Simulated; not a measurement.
# O6PtNaH6, r2SCAN: a self-consistent calculation at fixed positions

Program: an electronic-structure code (development build), plane waves with its own PAW datasets. The cell is a crystal's, with a point defect. It was generated, and needn't be a real material.

## Input

Lengths are in Å, energies in eV and positions fractional. Keys for the starting density, mixing and convergence are left out.

```yaml
crystal:
  lattice:
    - [3.132966, 4.822334, -0.039673]
    - [-3.100193, 4.803412, 0.070425]
    - [-0.089782, 0.014478, 4.66179]
  atoms:
    - { symbol: O, position: [0.30002, 0.749586, 0.263533] }
    - { symbol: O, position: [0.98234, 0.283999, 0.296057] }
    - { symbol: O, position: [0.707693, 0.975827, 0.246365] }
    - { symbol: O, position: [0.70676, 0.260354, 0.752428] }
    - { symbol: O, position: [0.025341, 0.705436, 0.733296] }
    - { symbol: O, position: [0.287278, 0.019754, 0.744325] }
    - { symbol: Pt, position: [0.011166, 0.996559, 0.01488] }
    - { symbol: Na, position: [0.667716, 0.672039, 0.003453] }
    - { symbol: H, position: [0.330649, 0.811077, 0.393179] }
    - { symbol: H, position: [0.850196, 0.354386, 0.394121] }
    - { symbol: H, position: [0.801781, 0.838134, 0.396076] }
    - { symbol: H, position: [0.654245, 0.198591, 0.598068] }
    - { symbol: H, position: [0.131138, 0.66256, 0.583264] }
    - { symbol: H, position: [0.162381, 0.16637, 0.613882] }
kpoints:
  mp_grid: { grid: [4, 4, 4], shift: [0.5, 0.5, 0.5] }
magnetization:
  spin_polarized: true
scf:
  occupations: { method: gaussian, width: 0.0634 }
hamiltonian:
  pseudopotentials: { kind: paw }
  xc: r2scan
total_charge: -1
basis:
  ecutwfc: 500
```

## Result

- Free energy: -17523.8502 eV per cell, -1251.7036 eV per atom (its zero depends on the PAW datasets)
- Energy extrapolated to zero smearing: -17523.8502 eV per cell
- Valence electrons: 70
- k-points at the start of the run: 32
- Spin: collinear, with every site's spin moment under 0.01 μB

Electrons near each atom are the smooth valence density's integral over a sphere (radii in Å: O 0.95, Pt 1.40, Na 1.40, H 0.66). The spheres may overlap, only waves up to 11 Å⁻¹ are summed, and the values aren't ionic charges.

| Atom | Electrons |
|---|---|
| O 1 | 6.10 |
| O 2 | 5.97 |
| O 3 | 5.81 |
| O 4 | 5.89 |
| O 5 | 5.89 |
| O 6 | 5.78 |
| Pt 7 | 17.09 |
| Na 8 | 8.41 |
| H 9 | 1.80 |
| H 10 | 1.45 |
| H 11 | 0.99 |
| H 12 | 1.22 |
| H 13 | 1.24 |
| H 14 | 0.93 |

Long-wave Fourier components of the smooth valence density, as its integral over the cell times exp(-iG·r), in electrons:

| h k l | d, Å | Re | Im |
|---|---|---|---|
| 1 0 0 | 5.246 | 16.7 | 5.55 |
| 0 1 0 | 5.214 | 19.4 | 7.26 |
| 1 1 0 | 4.813 | 15.8 | -7.86 |
| 0 0 1 | 4.659 | 15.9 | -1.33 |
| 0 1 1 | 3.535 | 11.6 | 5.19 |
| 1 0 -1 | 3.532 | 4.13 | 6.38 |
| 1 0 1 | 3.437 | 7.90 | 5.39 |
| 0 1 -1 | 3.416 | 5.67 | 8.40 |
| 1 1 1 | 3.358 | 3.65 | -5.88 |
| 1 1 -1 | 3.337 | 10.9 | -4.46 |
| 1 -1 0 | 3.115 | 3.32 | -0.73 |
| 2 1 0 | 2.860 | 4.17 | -1.75 |
| 1 2 0 | 2.845 | 5.03 | -1.47 |
| 1 -1 -1 | 2.635 | -1.27 | 0.03 |

This state isn't known to be the ground state.
